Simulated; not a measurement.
# MnCo, revPBE: a self-consistent calculation at fixed positions

Program: an electronic-structure code (development build), plane waves with its own PAW datasets. The cell is a known structure type with other elements put in, at an estimated volume. It was generated, and needn't be a real material.

## Input

Lengths are in Å, energies in eV and positions fractional. Keys for the starting density, mixing and convergence are left out.

```yaml
crystal:
  lattice:
    - [3.70771394, 1.85385697, 1.85385697]
    - [1.85385697, 3.70771394, 1.85385697]
    - [1.85385697, 1.85385697, 3.70771394]
  atoms:
    - { symbol: Mn, position: [0.0, 0.0, 0.0], spin: 2.91, spin_axis: [0.0, 0.0, 1.0] }
    - { symbol: Co, position: [0.5, 0.5, 0.5], spin: 1.94, spin_axis: [0.86603, 0.0, 0.5] }
kpoints:
  mp_grid: { grid: [8, 8, 8], shift: [0.0, 0.0, 0.0] }
magnetization:
  noncollinear: true
  spin_orbit: false
scf:
  occupations: { method: gaussian, width: 0.1137 }
hamiltonian:
  pseudopotentials: { kind: paw }
  xc: revpbe
basis:
  ecutwfc: 420
```

## Result

The moments were held by a constraint that the input above leaves out: spin_locking {"lock_directions": true}.

- Free energy: -9031.2973 eV per cell, -4515.6486 eV per atom (its zero depends on the PAW datasets)
- Energy extrapolated to zero smearing: -9031.2858 eV per cell
- Valence electrons: 32
- k-points at the start of the run: 65
- Spin: spinor wavefunctions
- Total spin moment of the cell: about (1.3, 0.0, 3.6) μB

Electrons near each atom are the smooth valence density's integral over a sphere (radii in Å: Mn 1.40, Co 1.39). The spheres may overlap, only waves up to 11 Å⁻¹ are summed, and the values aren't ionic charges. The spin moments are the program's own, under a smooth weight round each atom that overlaps its neighbours', so an atom can show some of a neighbour's spin and they needn't add up to the total.

| Atom | Electrons | Spin moment (x, y, z), μB |
|---|---|---|
| Mn 1 | 14.62 | 0.00, 0.00, 2.65 |
| Co 2 | 16.63 | 1.34, 0.00, 0.82 |

Long-wave Fourier components of the smooth valence density, as its integral over the cell times exp(-iG·r), in electrons:

| h k l | d, Å | Re | Im |
|---|---|---|---|
| 1 1 1 | 4.281 | -2.15 | 0.00 |
| 0 0 1 | 2.236 | -2.13 | 0.00 |
| 0 1 0 | 2.236 | -2.13 | 0.00 |
| 1 0 0 | 2.236 | -2.13 | 0.00 |
| 0 1 1 | 2.141 | 18.0 | 0.00 |
| 1 0 1 | 2.141 | 18.0 | 0.00 |
| 1 1 0 | 2.141 | 18.0 | 0.00 |
| 2 2 2 | 2.141 | 18.0 | 0.00 |
| 2 1 1 | 1.854 | 15.8 | 0.00 |
| 1 2 1 | 1.854 | 15.8 | 0.00 |
| 1 1 2 | 1.854 | 15.8 | 0.00 |
| 1 2 2 | 1.701 | -1.93 | 0.00 |
| 2 1 2 | 1.701 | -1.93 | 0.00 |
| 2 2 1 | 1.701 | -1.93 | 0.00 |
